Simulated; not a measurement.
# Hf2Ge2Te8, PBE with spin-orbit coupling: a self-consistent calculation at fixed positions

Program: an electronic-structure code (development build), plane waves with its own PAW datasets. The cell is strained, with displaced atoms. It was generated, and needn't be a real material.

## Input

Lengths are in Å, energies in eV and positions fractional. Keys for the starting density, mixing and convergence are left out.

```yaml
crystal:
  lattice:
    - [3.984356, 0.00289, 0.00227]
    - [1.986385, -7.959409, -0.01686]
    - [-0.006258, -0.024754, -11.034081]
  atoms:
    - { symbol: Hf, position: [0.686425, 0.694254, 0.763368] }
    - { symbol: Hf, position: [0.361976, 0.300017, 0.279764] }
    - { symbol: Ge, position: [0.262397, 0.542535, 0.453946] }
    - { symbol: Ge, position: [0.771452, 0.461457, 0.964989] }
    - { symbol: Te, position: [0.997044, 0.97058, 0.738692] }
    - { symbol: Te, position: [0.996821, 0.025762, 0.238768] }
    - { symbol: Te, position: [0.097448, 0.799407, 0.957703] }
    - { symbol: Te, position: [0.89335, 0.191659, 0.46397] }
    - { symbol: Te, position: [0.272367, 0.454912, 0.699165] }
    - { symbol: Te, position: [0.704772, 0.563583, 0.194832] }
    - { symbol: Te, position: [0.402621, 0.240402, 0.000338] }
    - { symbol: Te, position: [0.620718, 0.762005, 0.500878] }
kpoints:
  mp_grid: { grid: [5, 3, 2], shift: [0.0, 0.5, 0.5] }
magnetization:
  noncollinear: true
  spin_orbit: true
scf:
  occupations: { method: fermi_dirac }
hamiltonian:
  pseudopotentials: { kind: paw_fr }
  xc: pbe
basis:
  ecutwfc: 420
```

## Result

- Free energy: -95936.5526 eV per cell, -7994.7127 eV per atom (its zero depends on the PAW datasets)
- Energy extrapolated to zero smearing: -95936.5339 eV per cell
- Valence electrons: 208
- k-points at the start of the run: 15
- Spin: spinor wavefunctions, with every site's spin moment under 0.01 μB

Electrons near each atom are the smooth valence density's integral over a sphere (radii in Å: Hf 1.40, Ge 1.40, Te 1.40). The spheres may overlap, only waves up to 11 Å⁻¹ are summed, and the values aren't ionic charges.

| Atom | Electrons |
|---|---|
| Hf 1 | 23.93 |
| Hf 2 | 23.87 |
| Ge 3 | 12.84 |
| Ge 4 | 12.86 |
| Te 5 | 14.11 |
| Te 6 | 14.07 |
| Te 7 | 14.10 |
| Te 8 | 14.11 |
| Te 9 | 14.20 |
| Te 10 | 14.15 |
| Te 11 | 14.14 |
| Te 12 | 14.15 |

Long-wave Fourier components of the smooth valence density, as the integral over the cell of the density times exp(-iG·r), in electrons:

| h k l | d, Å | Re | Im |
|---|---|---|---|
| 0 0 1 | 11.034 | -2.06 | 0.22 |
| 0 1 0 | 7.961 | -28.2 | 2.22 |
| 0 1 1 | 6.470 | -45.4 | -0.65 |
| 0 1 -1 | 6.442 | 43.9 | 0.93 |
| 0 0 2 | 5.517 | -19.3 | 16.1 |
| 0 1 2 | 4.544 | 0.78 | -2.02 |
| 0 1 -2 | 4.525 | -6.80 | -2.53 |
| 0 2 0 | 3.980 | -13.9 | -3.87 |
| 1 0 0 | 3.866 | -1.76 | 5.03 |
| 1 1 0 | 3.864 | 2.16 | 5.79 |
| 0 2 1 | 3.750 | -1.52 | 13.1 |
| 0 2 -1 | 3.739 | 3.70 | 11.2 |
| 0 0 3 | 3.678 | 5.72 | -3.67 |
| 1 0 -1 | 3.651 | 17.0 | -1.91 |

This state isn't known to be the ground state.
